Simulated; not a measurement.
# Mg2Sb2Sr, PBE: a self-consistent calculation at fixed positions

Program: an electronic-structure code (development build), plane waves with its own PAW datasets. The cell matches entry 7221201 of the Crystallography Open Database, at 1.003 times its volume per atom.

## Input

Lengths are in Å, energies in eV and positions fractional. Keys for the starting density, mixing and convergence are left out.

```yaml
crystal:
  lattice:
    - [4.705385, 0.0, 0.0]
    - [-2.352692, 4.074983, 0.0]
    - [0.0, 0.0, 7.838971]
  atoms:
    - { symbol: Mg, position: [0.3333, 0.6667, 0.6286] }
    - { symbol: Mg, position: [0.6667, 0.3333, 0.3714] }
    - { symbol: Sb, position: [0.3333, 0.6667, 0.2571] }
    - { symbol: Sb, position: [0.6667, 0.3333, 0.7429] }
    - { symbol: Sr, position: [0.0, 0.0, 0.0] }
kpoints:
  mp_grid: { grid: [5, 5, 3], shift: [0.0, 0.0, 0.5] }
magnetization:
  spin_polarized: false
scf:
  occupations: { method: fermi_dirac }
  lower_state_search: "off"
hamiltonian:
  pseudopotentials: { kind: paw }
  xc: pbe
basis:
  ecutwfc: 420
```

## Result

- Free energy: -20364.6056 eV per cell, -4072.9211 eV per atom (its zero depends on the PAW datasets)
- Energy extrapolated to zero smearing: -20364.6053 eV per cell
- Valence electrons: 60
- k-points at the start of the run: 24
- Spin: not polarised

Electrons near each atom are the smooth valence density's integral over a sphere (radii in Å: Mg 1.40, Sb 1.40, Sr 1.40). The spheres may overlap, only waves up to 11 Å⁻¹ are summed, and the values aren't ionic charges.

| Atom | Electrons |
|---|---|
| Mg 1 | 8.89 |
| Mg 2 | 8.89 |
| Sb 3 | 13.27 |
| Sb 4 | 13.27 |
| Sr 5 | 8.00 |

Long-wave Fourier components of the smooth valence density, as its integral over the cell times exp(-iG·r), in electrons:

| h k l | d, Å | Re | Im |
|---|---|---|---|
| 0 0 1 | 7.839 | -5.46 | 0.00 |
| 1 0 0 | 4.075 | -12.9 | 0.00 |
| 0 1 0 | 4.075 | -12.9 | 0.00 |
| 1 -1 0 | 4.075 | -12.9 | 0.00 |
| 0 0 2 | 3.920 | -16.3 | 0.00 |
| 1 0 1 | 3.616 | 3.01 | 0.00 |
| 1 0 -1 | 3.616 | 19.6 | 0.00 |
| 0 1 1 | 3.616 | 19.6 | 0.00 |
| 0 1 -1 | 3.616 | 3.01 | 0.00 |
| 1 -1 1 | 3.616 | 19.6 | 0.00 |
| 1 -1 -1 | 3.616 | 3.03 | 0.00 |
| 1 0 2 | 2.825 | 2.40 | 0.00 |
| 1 0 -2 | 2.825 | 23.6 | 0.00 |
| 0 1 2 | 2.825 | 23.6 | 0.00 |

This state isn't known to be the ground state.
